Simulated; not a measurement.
# Rh3Ir3Sb3, PBEsol: a self-consistent calculation at fixed positions

Program: an electronic-structure code (development build), plane waves with its own PAW datasets. The cell is a known structure type with other elements put in, then strained and with its atoms displaced. It was generated, and needn't be a real material.

## Input

Lengths are in Å, energies in eV and positions fractional. Keys for the starting density, mixing and convergence are left out.

```yaml
crystal:
  lattice:
    - [6.790353, -0.035517, -0.002795]
    - [-3.425935, 5.801914, 0.025758]
    - [-0.001627, 0.016382, 3.926042]
  atoms:
    - { symbol: Rh, position: [0.253266, 0.999405, 0.989107] }
    - { symbol: Rh, position: [0.745971, 0.730749, 0.013751] }
    - { symbol: Rh, position: [0.013798, 0.270886, 0.013175] }
    - { symbol: Ir, position: [0.571582, 0.001755, 0.506589] }
    - { symbol: Ir, position: [0.414783, 0.4187, 0.507519] }
    - { symbol: Ir, position: [0.018151, 0.578343, 0.50212] }
    - { symbol: Sb, position: [0.010092, 0.008232, 0.485988] }
    - { symbol: Sb, position: [0.328475, 0.672656, 0.000709] }
    - { symbol: Sb, position: [0.658089, 0.328472, 0.996261] }
kpoints:
  mp_grid: { grid: [3, 3, 5], shift: [0.5, 0.0, 0.5] }
magnetization:
  spin_polarized: false
scf:
  occupations: { method: fermi_dirac }
  lower_state_search: "off"
hamiltonian:
  pseudopotentials: { kind: paw }
  xc: pbesol
basis:
  ecutwfc: 420
```

## Result

- Free energy: -73636.2322 eV per cell, -8181.8036 eV per atom (its zero depends on the PAW datasets)
- Energy extrapolated to zero smearing: -73636.0952 eV per cell
- Valence electrons: 147
- k-points at the start of the run: 23
- Spin: not polarised

Electrons near each atom are the smooth valence density's integral over a sphere (radii in Å: Rh 1.40, Ir 1.40, Sb 1.40). The spheres may overlap, only waves up to 11 Å⁻¹ are summed, and the values aren't ionic charges.

| Atom | Electrons |
|---|---|
| Rh 1 | 16.54 |
| Rh 2 | 16.39 |
| Rh 3 | 16.48 |
| Ir 4 | 15.81 |
| Ir 5 | 15.83 |
| Ir 6 | 15.84 |
| Sb 7 | 13.43 |
| Sb 8 | 13.50 |
| Sb 9 | 13.43 |

Long-wave Fourier components of the smooth valence density, as its integral over the cell times exp(-iG·r), in electrons:

| h k l | d, Å | Re | Im |
|---|---|---|---|
| 1 -1 0 | 5.883 | 1.13 | -1.02 |
| 1 0 0 | 5.829 | 2.68 | -5.41 |
| 0 1 0 | 5.784 | 0.86 | -0.93 |
| 0 0 1 | 3.926 | 12.2 | -0.78 |
| 2 -1 0 | 3.395 | 5.42 | 7.66 |
| 1 -2 0 | 3.368 | 1.77 | -5.71 |
| 1 1 0 | 3.338 | 1.04 | -4.48 |
| 1 -1 -1 | 3.273 | -1.35 | -0.40 |
| 1 0 1 | 3.262 | 1.58 | -1.37 |
| 0 1 1 | 3.261 | -1.21 | 0.85 |
| 1 -1 1 | 3.258 | 2.07 | -4.23 |
| 1 0 -1 | 3.251 | -1.42 | 3.77 |
| 0 1 -1 | 3.236 | -2.03 | 0.87 |
| 2 -2 0 | 2.942 | 13.1 | -3.74 |

This state isn't known to be the ground state.
